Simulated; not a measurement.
# SeO5H5, PBE: a self-consistent calculation at fixed positions

Program: an electronic-structure code (development build), plane waves with its own PAW datasets. The system is an isolated atom, molecule or cluster in a periodic box.

## Input

Lengths are in Å, energies in eV and positions fractional. Keys for the starting density, mixing and convergence are left out.

```yaml
crystal:
  lattice:
    - [14.18045, 0.0, 0.0]
    - [0.0, 14.18045, 0.0]
    - [0.0, 0.0, 14.18045]
  atoms:
    - { symbol: Se, position: [0.5, 0.5, 0.5] }
    - { symbol: O, position: [0.63470668, 0.5, 0.5] }
    - { symbol: H, position: [0.663619726, 0.5, 0.562057268] }
    - { symbol: O, position: [0.43264666, 0.616659407, 0.5] }
    - { symbol: H, position: [0.418190137, 0.641698839, 0.562057268] }
    - { symbol: O, position: [0.43264666, 0.383340593, 0.5] }
    - { symbol: H, position: [0.418190137, 0.358301161, 0.562057268] }
    - { symbol: O, position: [0.5, 0.5, 0.63470668] }
    - { symbol: H, position: [0.5, 0.562057268, 0.663619726] }
    - { symbol: O, position: [0.5, 0.5, 0.36529332] }
    - { symbol: H, position: [0.5, 0.562057268, 0.336380274] }
kpoints:
  mp_grid: { grid: [1, 1, 1], shift: [0.0, 0.0, 0.0] }
magnetization:
  spin_polarized: false
scf:
  occupations: { method: gaussian, width: 0.0139 }
  lower_state_search: "off"
hamiltonian:
  pseudopotentials: { kind: paw }
  xc: pbe
total_charge: -1
basis:
  ecutwfc: 420
```

## Result

- Free energy: -8382.9600 eV per cell, -762.0873 eV per atom (its zero depends on the PAW datasets)
- Energy extrapolated to zero smearing: -8382.9600 eV per cell
- Valence electrons: 52
- k-points at the start of the run: 1
- Spin: not polarised

Electrons near each atom are the smooth valence density's integral over a sphere (radii in Å: Se 1.40, O 0.95, H 0.66). The spheres may overlap, only waves up to 11 Å⁻¹ are summed, and the values aren't ionic charges.

| Atom | Electrons |
|---|---|
| Se 1 | 15.85 |
| O 2 | 5.81 |
| H 3 | 1.05 |
| O 4 | 5.81 |
| H 5 | 1.05 |
| O 6 | 5.81 |
| H 7 | 1.05 |
| O 8 | 5.84 |
| H 9 | 1.05 |
| O 10 | 5.82 |
| H 11 | 1.05 |

Long-wave Fourier components of the smooth valence density, as its integral over the cell times exp(-iG·r), in electrons:

| h k l | d, Å | Re | Im |
|---|---|---|---|
| 0 0 1 | 14.180 | -45.7 | 0.84 |
| 0 1 0 | 14.180 | -46.9 | 0.56 |
| 1 0 0 | 14.180 | -47.1 | -0.57 |
| 0 1 1 | 10.027 | 40.9 | -0.95 |
| 0 1 -1 | 10.027 | 41.0 | 0.33 |
| 1 0 1 | 10.027 | 41.0 | -0.10 |
| 1 0 -1 | 10.027 | 41.0 | 1.19 |
| 1 1 0 | 10.027 | 42.6 | -1.61 |
| 1 -1 0 | 10.027 | 42.6 | -0.51 |
| 1 1 1 | 8.187 | -36.7 | 1.81 |
| 1 1 -1 | 8.187 | -36.9 | 0.86 |
| 1 -1 1 | 8.187 | -36.8 | 1.20 |
| 1 -1 -1 | 8.187 | -36.8 | 0.25 |
| 0 0 2 | 7.090 | 31.7 | -1.44 |

This state isn't known to be the ground state.
